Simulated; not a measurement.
# Ru4Sb4, a composed functional: a self-consistent calculation at fixed positions

Program: an electronic-structure code (development build), plane waves with its own PAW datasets. The cell is strained, with displaced atoms. It was generated, and needn't be a real material.

## Input

Lengths are in Å, energies in eV and positions fractional. Keys for the starting density, mixing and convergence are left out.

```yaml
crystal:
  lattice:
    - [5.99284, -0.165239, -0.145492]
    - [-0.102631, 3.781368, -0.141638]
    - [-0.160598, -0.251718, 6.549515]
  atoms:
    - { symbol: Ru, position: [0.022887, 0.187071, 0.158473] }
    - { symbol: Ru, position: [0.500067, 0.771799, 0.722612] }
    - { symbol: Ru, position: [0.489338, 0.252998, 0.262262] }
    - { symbol: Ru, position: [0.015309, 0.84758, 0.831736] }
    - { symbol: Sb, position: [0.180748, 0.242319, 0.59057] }
    - { symbol: Sb, position: [0.304416, 0.82208, 0.037015] }
    - { symbol: Sb, position: [0.730033, 0.185196, 0.908497] }
    - { symbol: Sb, position: [0.789331, 0.780496, 0.397728] }
kpoints:
  mp_grid: { grid: [3, 5, 3], shift: [0.0, 0.0, 0.0] }
magnetization:
  spin_polarized: false
scf:
  occupations: { method: fermi_dirac }
  lower_state_search: "off"
hamiltonian:
  pseudopotentials: { kind: paw }
  xc:
    exchange: { pbe: { weight: 1.0, kappa: 1.058, mu: 0.1138 } }
    correlation: { pbe: { weight: 1.0, beta: 0.0414 } }
basis:
  ecutwfc: 420
```

## Result

- Free energy: -48854.4021 eV per cell, -6106.8003 eV per atom (its zero depends on the PAW datasets)
- Energy extrapolated to zero smearing: -48854.2777 eV per cell
- Valence electrons: 124
- k-points at the start of the run: 23
- Spin: not polarised

Electrons near each atom are the smooth valence density's integral over a sphere (radii in Å: Ru 1.40, Sb 1.40). The spheres may overlap, only waves up to 11 Å⁻¹ are summed, and the values aren't ionic charges.

| Atom | Electrons |
|---|---|
| Ru 1 | 15.62 |
| Ru 2 | 15.52 |
| Ru 3 | 15.34 |
| Ru 4 | 16.10 |
| Sb 5 | 13.26 |
| Sb 6 | 14.16 |
| Sb 7 | 13.93 |
| Sb 8 | 13.18 |

Long-wave Fourier components of the smooth valence density, as its integral over the cell times exp(-iG·r), in electrons:

| h k l | d, Å | Re | Im |
|---|---|---|---|
| 0 0 1 | 6.529 | 13.5 | 3.61 |
| 1 0 0 | 5.980 | 2.39 | -2.85 |
| 1 0 -1 | 4.529 | 2.61 | -4.26 |
| 1 0 1 | 4.300 | 7.00 | -1.00 |
| 0 1 0 | 3.768 | 23.8 | -1.65 |
| 0 1 -1 | 3.380 | 29.8 | -4.32 |
| 1 -1 0 | 3.274 | 9.67 | 4.42 |
| 0 0 2 | 3.264 | -10.8 | 2.44 |
| 0 1 1 | 3.159 | -8.05 | 3.19 |
| 1 1 0 | 3.109 | 5.17 | -4.29 |
| 2 0 0 | 2.990 | 9.23 | -2.52 |
| 1 -1 1 | 2.974 | -32.7 | -7.35 |
| 1 0 -2 | 2.930 | 35.7 | -3.37 |
| 1 1 -1 | 2.912 | 24.2 | -8.28 |

This state isn't known to be the ground state.
